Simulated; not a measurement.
# In2N2, a composed functional: a self-consistent calculation at fixed positions

Program: an electronic-structure code (development build), plane waves with its own PAW datasets. The cell is a known structure type with other elements put in, then strained and with its atoms displaced. It was generated, and needn't be a real material.

## Input

Lengths are in Å, energies in eV and positions fractional. Keys for the starting density, mixing and convergence are left out.

```yaml
crystal:
  lattice:
    - [3.591263, -0.061885, 0.045079]
    - [-1.849225, 3.154713, 0.015506]
    - [0.073416, 0.071546, 5.69066]
  atoms:
    - { symbol: In, position: [0.67175, 0.3412, 0.585233] }
    - { symbol: In, position: [0.340504, 0.662624, 0.08406] }
    - { symbol: "N", position: [0.679271, 0.332581, 0.982596] }
    - { symbol: "N", position: [0.313643, 0.683782, 0.472638] }
kpoints:
  mp_grid: { grid: [6, 6, 3], shift: [0.5, 0.0, 0.0] }
magnetization:
  spin_polarized: false
scf:
  occupations: { method: gaussian, width: 0.0906 }
  lower_state_search: "off"
hamiltonian:
  pseudopotentials: { kind: paw }
  xc: { exchange: r2scan, correlation: pbe }
basis:
  ecutwfc: 500
```

## Result

- Free energy: -11993.2216 eV per cell, -2998.3054 eV per atom (its zero depends on the PAW datasets)
- Energy extrapolated to zero smearing: -11993.2216 eV per cell
- Valence electrons: 36
- k-points at the start of the run: 54
- Spin: not polarised

Electrons near each atom are the smooth valence density's integral over a sphere (radii in Å: In 1.40, N 1.02). The spheres may overlap, only waves up to 11 Å⁻¹ are summed, and the values aren't ionic charges.

| Atom | Electrons |
|---|---|
| In 1 | 11.62 |
| In 2 | 11.64 |
| N 3 | 4.88 |
| N 4 | 4.89 |

Long-wave Fourier components of the smooth valence density, as the integral over the cell of the density times exp(-iG·r), in electrons:

| h k l | d, Å | Re | Im |
|---|---|---|---|
| 0 0 1 | 5.688 | 0.08 | -0.22 |
| 1 -1 0 | 3.159 | -11.9 | -0.16 |
| 0 1 0 | 3.122 | -11.6 | 0.27 |
| 1 0 0 | 3.066 | -10.7 | 0.22 |
| 0 0 2 | 2.844 | 13.5 | -10.7 |
| 1 -1 1 | 2.774 | 7.67 | 5.72 |
| 0 1 1 | 2.766 | 6.66 | 4.41 |
| 1 -1 -1 | 2.750 | -6.38 | 5.70 |
| 1 0 1 | 2.739 | -7.48 | -4.21 |
| 0 1 -1 | 2.708 | -6.93 | 4.46 |
| 1 0 -1 | 2.660 | 6.20 | -4.67 |
| 0 1 2 | 2.129 | -4.93 | 4.52 |
| 1 -1 2 | 2.124 | -5.13 | 3.33 |
| 1 0 2 | 2.122 | -3.88 | 4.25 |

This state isn't known to be the ground state.
